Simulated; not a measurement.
# Cl8SbI3, r2SCAN: a self-consistent calculation at fixed positions

Program: an electronic-structure code (development build), plane waves with its own PAW datasets. The cell is strained, with displaced atoms. It was generated, and needn't be a real material.

## Input

Lengths are in Å, energies in eV and positions fractional. Keys for the starting density, mixing and convergence are left out.

```yaml
crystal:
  lattice:
    - [7.14128, -0.119506, 0.074835]
    - [0.930503, 7.090993, -0.009999]
    - [1.059724, 0.041459, 7.759968]
  atoms:
    - { symbol: Cl, position: [0.510454, 0.235542, 0.916056] }
    - { symbol: Cl, position: [0.491855, 0.758515, 0.085268] }
    - { symbol: Cl, position: [0.846372, 0.229712, 0.489066] }
    - { symbol: Cl, position: [0.172009, 0.779957, 0.505752] }
    - { symbol: Cl, position: [0.709458, 0.704631, 0.443023] }
    - { symbol: Cl, position: [0.29369, 0.307866, 0.574247] }
    - { symbol: Sb, position: [4.6e-05, 0.497798, 0.505378] }
    - { symbol: I, position: [0.998793, 0.002056, 0.998595] }
    - { symbol: I, position: [0.657121, 0.237567, 0.165366] }
    - { symbol: I, position: [0.330042, 0.773617, 0.843129] }
    - { symbol: Cl, position: [0.09404, 0.461186, 0.206843] }
    - { symbol: Cl, position: [0.900866, 0.523839, 0.802844] }
kpoints:
  mp_grid: { grid: [3, 3, 3], shift: [0.0, 0.5, 0.0] }
magnetization:
  spin_polarized: false
scf:
  occupations: { method: fermi_dirac }
  lower_state_search: "off"
hamiltonian:
  pseudopotentials: { kind: paw }
  xc: r2scan
basis:
  ecutwfc: 500
```

## Result

- Free energy: -37757.4948 eV per cell, -3146.4579 eV per atom (its zero depends on the PAW datasets)
- Energy extrapolated to zero smearing: -37757.4944 eV per cell
- Valence electrons: 122
- k-points at the start of the run: 14
- Spin: not polarised

Electrons near each atom are the smooth valence density's integral over a sphere (radii in Å: Cl 1.28, Sb 1.40, I 1.40). The spheres may overlap, only waves up to 11 Å⁻¹ are summed, and the values aren't ionic charges.

| Atom | Electrons |
|---|---|
| Cl 1 | 6.16 |
| Cl 2 | 6.15 |
| Cl 3 | 6.23 |
| Cl 4 | 6.16 |
| Cl 5 | 6.16 |
| Cl 6 | 6.17 |
| Sb 7 | 13.11 |
| I 8 | 14.98 |
| I 9 | 14.95 |
| I 10 | 14.94 |
| Cl 11 | 6.23 |
| Cl 12 | 6.22 |

Long-wave Fourier components of the smooth valence density, as its integral over the cell times exp(-iG·r), in electrons:

| h k l | d, Å | Re | Im |
|---|---|---|---|
| 0 0 1 | 7.749 | 8.77 | 0.40 |
| 0 1 0 | 7.106 | -7.78 | -0.94 |
| 1 0 0 | 7.022 | 13.8 | -0.61 |
| 1 0 1 | 5.622 | 2.93 | 0.78 |
| 1 1 0 | 5.299 | 14.5 | -1.21 |
| 0 1 1 | 5.250 | 10.5 | 0.35 |
| 0 1 -1 | 5.224 | 42.5 | -0.14 |
| 1 0 -1 | 4.866 | -32.6 | -1.39 |
| 1 -1 0 | 4.737 | -28.0 | -0.58 |
| 1 1 1 | 4.623 | 40.6 | -0.57 |
| 1 -1 1 | 4.222 | 9.35 | -1.41 |
| 1 1 -1 | 4.161 | 20.1 | 0.72 |
| 1 -1 -1 | 3.883 | 4.03 | -0.83 |
| 0 0 2 | 3.874 | 24.0 | 0.10 |

This state isn't known to be the ground state.
